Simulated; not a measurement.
# H2Cl2Ga2, a composed functional: a self-consistent calculation at fixed positions

Program: an electronic-structure code (development build), plane waves with its own PAW datasets. The cell is a known structure type with other elements put in, at an estimated volume. It was generated, and needn't be a real material.

## Input

Lengths are in Å, energies in eV and positions fractional. Keys for the starting density, mixing and convergence are left out.

```yaml
crystal:
  lattice:
    - [1.764738, 3.056615, 0.0]
    - [-1.764738, 3.056615, 0.0]
    - [-1.764738, 1.018868, 8.633793]
  atoms:
    - { symbol: H, position: [0.198, 0.604, 0.594] }
    - { symbol: H, position: [0.802, 0.396, 0.406] }
    - { symbol: Cl, position: [0.3893, 0.2214, 0.1679] }
    - { symbol: Cl, position: [0.6107, 0.7786, 0.8321] }
    - { symbol: Ga, position: [0.11723, 0.76554, 0.35169] }
    - { symbol: Ga, position: [0.88277, 0.23446, 0.64831] }
kpoints:
  mp_grid: { grid: [4, 4, 1], shift: [0, 0, 0] }
magnetization:
  spin_polarized: false
scf:
  occupations: { method: fermi_dirac }
hamiltonian:
  pseudopotentials: { kind: paw }
  xc: { preset: r2scan0, exx: 0.38 }
basis:
  ecutwfc: 500
```

## Result

The hybrid ran on the mesh above. Its free energy and density were then corrected to a 6×6×2 mesh, by adding the change that an r2SCAN run showed between the two meshes.

- Free energy: -9776.0474 eV per cell, -1629.3412 eV per atom (its zero depends on the PAW datasets)
- Valence electrons: 42
- k-points at the start of the run: 7
- Spin: not polarised

Electrons near each atom are the smooth valence density's integral over a sphere (radii in Å: H 0.66, Cl 1.28, Ga 1.40). The spheres may overlap, only waves up to 11 Å⁻¹ are summed, and the values aren't ionic charges.

| Atom | Electrons |
|---|---|
| H 1 | 0.60 |
| H 2 | 0.60 |
| Cl 3 | 6.24 |
| Cl 4 | 6.24 |
| Ga 5 | 11.77 |
| Ga 6 | 11.77 |

Long-wave Fourier components of the smooth valence density, as its integral over the cell times exp(-iG·r), in electrons:

| h k l | d, Å | Re | Im |
|---|---|---|---|
| 0 0 1 | 8.634 | -9.74 | 0.00 |
| 0 0 2 | 4.317 | -10.5 | 0.00 |
| 1 0 0 | 3.036 | 8.43 | 0.00 |
| 0 1 1 | 3.036 | 8.40 | 0.00 |
| 1 1 0 | 3.036 | 8.43 | 0.00 |
| 1 0 -1 | 2.975 | 1.82 | 0.00 |
| 0 1 0 | 2.975 | 1.85 | 0.00 |
| 1 1 1 | 2.975 | 1.82 | 0.00 |
| 0 0 3 | 2.878 | 10.3 | 0.00 |
| 1 0 1 | 2.764 | -22.4 | 0.00 |
| 0 1 2 | 2.764 | -22.4 | 0.00 |
| 1 1 -1 | 2.764 | -22.4 | 0.00 |
| 1 0 -2 | 2.632 | -7.68 | 0.00 |
| 0 1 -1 | 2.632 | -7.68 | 0.00 |

This state isn't known to be the ground state.
